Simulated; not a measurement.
# Cu3SbSe4, B3LYP: a self-consistent calculation at fixed positions

Program: an electronic-structure code (development build), plane waves with its own PAW datasets. The cell is strained, with displaced atoms. It was generated, and needn't be a real material.

## Input

Lengths are in Å, energies in eV and positions fractional. Keys for the starting density, mixing and convergence are left out.

```yaml
crystal:
  lattice:
    - [-0.083589, 5.592263, -0.016909]
    - [5.671224, -0.083589, 0.012326]
    - [2.781537, 2.771184, -5.546435]
  atoms:
    - { symbol: Cu, position: [0.506797, 0.515173, 0.98387] }
    - { symbol: Sb, position: [0.026604, 0.9831, 0.999722] }
    - { symbol: Se, position: [0.612712, 0.595858, 0.264225] }
    - { symbol: Se, position: [0.37916, 0.863665, 0.75977] }
    - { symbol: Se, position: [0.105236, 0.118911, 0.295152] }
    - { symbol: Se, position: [0.878445, 0.372214, 0.72196] }
    - { symbol: Cu, position: [0.751366, 0.241887, 0.486238] }
    - { symbol: Cu, position: [0.239165, 0.72166, 0.518299] }
kpoints:
  mp_grid: { grid: [2, 2, 2], shift: [0, 0, 0] }
magnetization:
  spin_polarized: false
scf:
  occupations: { method: fermi_dirac }
hamiltonian:
  pseudopotentials: { kind: paw }
  xc: b3lyp
basis:
  ecutwfc: 420
```

## Result

The hybrid ran on the mesh above. Its free energy and density were then corrected to a 4×4×3 mesh, by adding the change that a BLYP run showed between the two meshes.

- Free energy: -48313.5181 eV per cell, -6039.1898 eV per atom (its zero depends on the PAW datasets)
- Valence electrons: 136
- k-points at the start of the run: 8
- Spin: not polarised

Electrons near each atom are the smooth valence density's integral over a sphere (radii in Å: Cu 1.40, Sb 1.40, Se 1.40). The spheres may overlap, only waves up to 11 Å⁻¹ are summed, and the values aren't ionic charges.

| Atom | Electrons |
|---|---|
| Cu 1 | 18.59 |
| Sb 2 | 13.19 |
| Se 3 | 15.16 |
| Se 4 | 15.35 |
| Se 5 | 15.21 |
| Se 6 | 15.15 |
| Cu 7 | 18.93 |
| Cu 8 | 18.66 |

Long-wave Fourier components of the smooth valence density, as its integral over the cell times exp(-iG·r), in electrons:

| h k l | d, Å | Re | Im |
|---|---|---|---|
| 0 0 1 | 5.544 | -11.8 | 2.62 |
| 0 1 0 | 5.056 | -9.18 | 1.60 |
| 0 1 1 | 5.039 | -8.01 | 6.50 |
| 1 0 1 | 5.004 | -6.82 | -3.77 |
| 1 0 0 | 4.980 | -3.71 | -0.64 |
| 1 -1 0 | 4.041 | -6.03 | 2.22 |
| 1 1 1 | 3.923 | -5.42 | -4.10 |
| 1 -1 1 | 3.277 | 49.3 | -48.5 |
| 1 -1 -1 | 3.254 | 53.1 | 39.4 |
| 1 1 2 | 3.204 | 54.6 | 47.7 |
| 1 1 0 | 3.200 | 58.9 | -43.2 |
| 0 1 -1 | 3.102 | 0.97 | 6.95 |
| 1 0 2 | 3.092 | -3.35 | -5.35 |
| 0 1 2 | 3.090 | -0.60 | 5.45 |

This state isn't known to be the ground state.
